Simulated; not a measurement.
# As4Pa2, a composed functional: a self-consistent calculation at fixed positions

Program: an electronic-structure code (development build), plane waves with its own PAW datasets. The cell is strained, with displaced atoms. It was generated, and needn't be a real material.

## Input

Lengths are in Å, energies in eV and positions fractional. Keys for the starting density, mixing and convergence are left out.

```yaml
crystal:
  lattice:
    - [3.998756, -0.000686, 0.006287]
    - [-0.000686, 3.987848, -0.00624]
    - [0.012877, -0.01278, 8.310839]
  atoms:
    - { symbol: As, position: [0.036122, 0.525875, 0.338067] }
    - { symbol: As, position: [0.497203, 0.051181, 0.672308] }
    - { symbol: As, position: [0.981532, 0.954807, 0.012123] }
    - { symbol: As, position: [0.518958, 0.412696, 0.98517] }
    - { symbol: Pa, position: [0.969622, 0.438851, 0.754262] }
    - { symbol: Pa, position: [0.621761, 0.9975, 0.274428] }
kpoints:
  mp_grid: { grid: [5, 5, 2], shift: [0.0, 0.0, 0.5] }
magnetization:
  spin_polarized: false
scf:
  occupations: { method: gaussian, width: 0.1962 }
  lower_state_search: "off"
hamiltonian:
  pseudopotentials: { kind: paw }
  xc: { exchange: rpw86, correlation: lda }
basis:
  ecutwfc: 420
```

## Result

- Free energy: -47410.2359 eV per cell, -7901.7060 eV per atom (its zero depends on the PAW datasets)
- Energy extrapolated to zero smearing: -47410.2106 eV per cell
- Valence electrons: 86
- k-points at the start of the run: 25
- Spin: not polarised

Electrons near each atom are the smooth valence density's integral over a sphere (radii in Å: As 1.40, Pa 1.40). The spheres may overlap, only waves up to 11 Å⁻¹ are summed, and the values aren't ionic charges.

| Atom | Electrons |
|---|---|
| As 1 | 14.46 |
| As 2 | 14.49 |
| As 3 | 14.40 |
| As 4 | 14.39 |
| Pa 5 | 9.95 |
| Pa 6 | 9.87 |

Long-wave Fourier components of the smooth valence density, as its integral over the cell times exp(-iG·r), in electrons:

| h k l | d, Å | Re | Im |
|---|---|---|---|
| 0 0 1 | 8.311 | 12.7 | 0.82 |
| 0 0 2 | 4.155 | -3.02 | 3.85 |
| 1 0 0 | 3.999 | 1.63 | 6.26 |
| 0 1 0 | 3.988 | 1.28 | -7.28 |
| 1 0 1 | 3.608 | 1.53 | -7.26 |
| 0 1 -1 | 3.600 | -7.11 | -7.41 |
| 1 0 -1 | 3.599 | -0.68 | 14.2 |
| 0 1 1 | 3.591 | 8.92 | 3.30 |
| 1 0 2 | 2.886 | 0.84 | 12.5 |
| 0 1 -2 | 2.882 | 2.69 | 19.0 |
| 1 0 -2 | 2.877 | -0.87 | -13.4 |
| 0 1 2 | 2.873 | -2.60 | -18.2 |
| 1 -1 0 | 2.824 | -8.68 | -6.57 |
| 1 1 0 | 2.823 | -6.94 | 15.1 |

This state isn't known to be the ground state.
